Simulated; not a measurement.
# S8Pd2P2Na2, r2SCAN: a self-consistent calculation at fixed positions

Program: an electronic-structure code (development build), plane waves with its own PAW datasets. The cell matches entry 1532618 of the Crystallography Open Database, at 0.995 times its volume per atom. It carries a charge of +1 e.

## Input

Lengths are in Å, energies in eV and positions fractional. Keys for the starting density, mixing and convergence are left out.

```yaml
crystal:
  lattice:
    - [0.0, 7.294272, 0.0]
    - [7.294272, 0.0, 0.0]
    - [3.647136, 3.647136, -6.104414]
  atoms:
    - { symbol: S, position: [0.29176, 0.491, 0.71724] }
    - { symbol: S, position: [0.491, 0.991, 0.71724] }
    - { symbol: S, position: [0.991, 0.79176, 0.71724] }
    - { symbol: S, position: [0.79176, 0.29176, 0.71724] }
    - { symbol: S, position: [0.20824, 0.70824, 0.28276] }
    - { symbol: S, position: [0.009, 0.20824, 0.28276] }
    - { symbol: S, position: [0.509, 0.009, 0.28276] }
    - { symbol: S, position: [0.70824, 0.509, 0.28276] }
    - { symbol: Pd, position: [0.0, 0.5, 0.0] }
    - { symbol: Pd, position: [0.5, 0.0, 0.0] }
    - { symbol: P, position: [0.25, 0.75, 0.5] }
    - { symbol: P, position: [0.75, 0.25, 0.5] }
    - { symbol: Na, position: [0.25, 0.25, 0.5] }
    - { symbol: Na, position: [0.75, 0.75, 0.5] }
kpoints:
  mp_grid: { grid: [3, 3, 3], shift: [0.0, 0.0, 0.0] }
magnetization:
  spin_polarized: false
scf:
  occupations: { method: cold, width: 0.1888 }
  lower_state_search: "off"
hamiltonian:
  pseudopotentials: { kind: paw }
  xc: r2scan
total_charge: 1
basis:
  ecutwfc: 500
```

## Result

- Free energy: -25727.3056 eV per cell, -1837.6647 eV per atom (its zero depends on the PAW datasets)
- Energy extrapolated to zero smearing: -25727.3368 eV per cell
- Valence electrons: 111
- k-points at the start of the run: 6
- Spin: not polarised

Electrons near each atom are the smooth valence density's integral over a sphere (radii in Å: S 1.32, Pd 1.40, P 1.39, Na 1.40). The spheres may overlap, only waves up to 11 Å⁻¹ are summed, and the values aren't ionic charges.

| Atom | Electrons |
|---|---|
| S 1 | 5.48 |
| S 2 | 5.48 |
| S 3 | 5.48 |
| S 4 | 5.48 |
| S 5 | 5.48 |
| S 6 | 5.48 |
| S 7 | 5.48 |
| S 8 | 5.48 |
| Pd 9 | 17.49 |
| Pd 10 | 17.49 |
| P 11 | 5.64 |
| P 12 | 5.64 |
| Na 13 | 8.17 |
| Na 14 | 8.17 |

Long-wave Fourier components of the smooth valence density, as the integral over the cell of the density times exp(-iG·r), in electrons:

| h k l | d, Å | Re | Im |
|---|---|---|---|
| 0 0 1 | 6.104 | 0.29 | 0.00 |
| 1 1 1 | 5.158 | -34.1 | 0.00 |
| 1 -1 0 | 5.158 | -34.1 | 0.00 |
| 1 1 0 | 3.940 | -34.9 | 0.00 |
| 1 1 2 | 3.940 | -34.9 | 0.00 |
| 1 -1 1 | 3.940 | -34.9 | 0.00 |
| 1 -1 -1 | 3.940 | -34.9 | 0.00 |
| 0 2 1 | 3.647 | 36.9 | 0.00 |
| 2 0 1 | 3.647 | 36.9 | 0.00 |
| 1 2 1 | 3.151 | 10.8 | 0.00 |
| 1 2 2 | 3.151 | 10.8 | 0.00 |
| 1 -2 0 | 3.151 | -10.8 | 0.00 |
| 1 -2 -1 | 3.151 | -10.8 | 0.00 |
| 2 1 1 | 3.151 | -10.8 | 0.00 |

This state isn't known to be the ground state.
